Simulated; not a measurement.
# O4K2F2S2, PBEsol: a self-consistent calculation at fixed positions

Program: an electronic-structure code (development build), plane waves with its own PAW datasets. The cell is strained, with displaced atoms. It was generated, and needn't be a real material.

## Input

Lengths are in Å, energies in eV and positions fractional. Keys for the starting density, mixing and convergence are left out.

```yaml
crystal:
  lattice:
    - [6.833196, 0.04027, -0.129638]
    - [0.032756, 5.734364, -0.057372]
    - [-1.474882, -0.053154, 4.491411]
  atoms:
    - { symbol: O, position: [0.680869, 0.027502, 0.31442] }
    - { symbol: O, position: [0.316333, 0.554213, 0.661095] }
    - { symbol: O, position: [0.298629, 0.957997, 0.650959] }
    - { symbol: O, position: [0.713833, 0.438392, 0.339888] }
    - { symbol: K, position: [0.304859, 0.250759, 0.13288] }
    - { symbol: K, position: [0.726596, 0.768095, 0.861696] }
    - { symbol: F, position: [0.900701, 0.26994, 0.794785] }
    - { symbol: F, position: [0.137284, 0.730397, 0.242304] }
    - { symbol: S, position: [0.822285, 0.245322, 0.422745] }
    - { symbol: S, position: [0.167251, 0.714551, 0.581595] }
kpoints:
  mp_grid: { grid: [3, 3, 4], shift: [0.5, 0.5, 0.5] }
magnetization:
  spin_polarized: false
scf:
  occupations: { method: methfessel_paxton, width: 0.0106 }
  lower_state_search: "off"
hamiltonian:
  pseudopotentials: { kind: paw }
  xc: pbesol
basis:
  ecutwfc: 420
```

## Result

- Free energy: -8645.5642 eV per cell, -864.5564 eV per atom (its zero depends on the PAW datasets)
- Energy extrapolated to zero smearing: -8645.5642 eV per cell
- Valence electrons: 68
- k-points at the start of the run: 18
- Spin: not polarised

Electrons near each atom are the smooth valence density's integral over a sphere (radii in Å: O 0.95, K 1.40, F 0.96, S 1.32). The spheres may overlap, only waves up to 11 Å⁻¹ are summed, and the values aren't ionic charges.

| Atom | Electrons |
|---|---|
| O 1 | 5.79 |
| O 2 | 6.14 |
| O 3 | 5.71 |
| O 4 | 6.15 |
| K 5 | 7.83 |
| K 6 | 7.81 |
| F 7 | 6.77 |
| F 8 | 6.86 |
| S 9 | 8.72 |
| S 10 | 8.81 |

Long-wave Fourier components of the smooth valence density, as its integral over the cell times exp(-iG·r), in electrons:

| h k l | d, Å | Re | Im |
|---|---|---|---|
| 1 0 0 | 6.452 | 2.77 | -0.65 |
| 0 1 0 | 5.733 | -1.01 | 0.05 |
| 0 0 1 | 4.462 | -6.94 | -0.52 |
| 1 0 -1 | 4.413 | -2.73 | -0.26 |
| 1 1 0 | 4.295 | 5.47 | 1.30 |
| 1 -1 0 | 4.276 | -9.94 | 1.22 |
| 0 1 -1 | 3.555 | 5.93 | -1.16 |
| 1 1 -1 | 3.536 | -24.4 | 1.02 |
| 0 1 1 | 3.488 | -4.12 | -2.21 |
| 1 -1 -1 | 3.459 | 22.9 | -1.41 |
| 2 0 0 | 3.226 | -25.2 | 2.08 |
| 1 0 1 | 3.208 | 2.75 | 2.94 |
| 2 0 -1 | 3.155 | 18.7 | -0.62 |
| 0 2 0 | 2.867 | -9.60 | 1.05 |

This state isn't known to be the ground state.
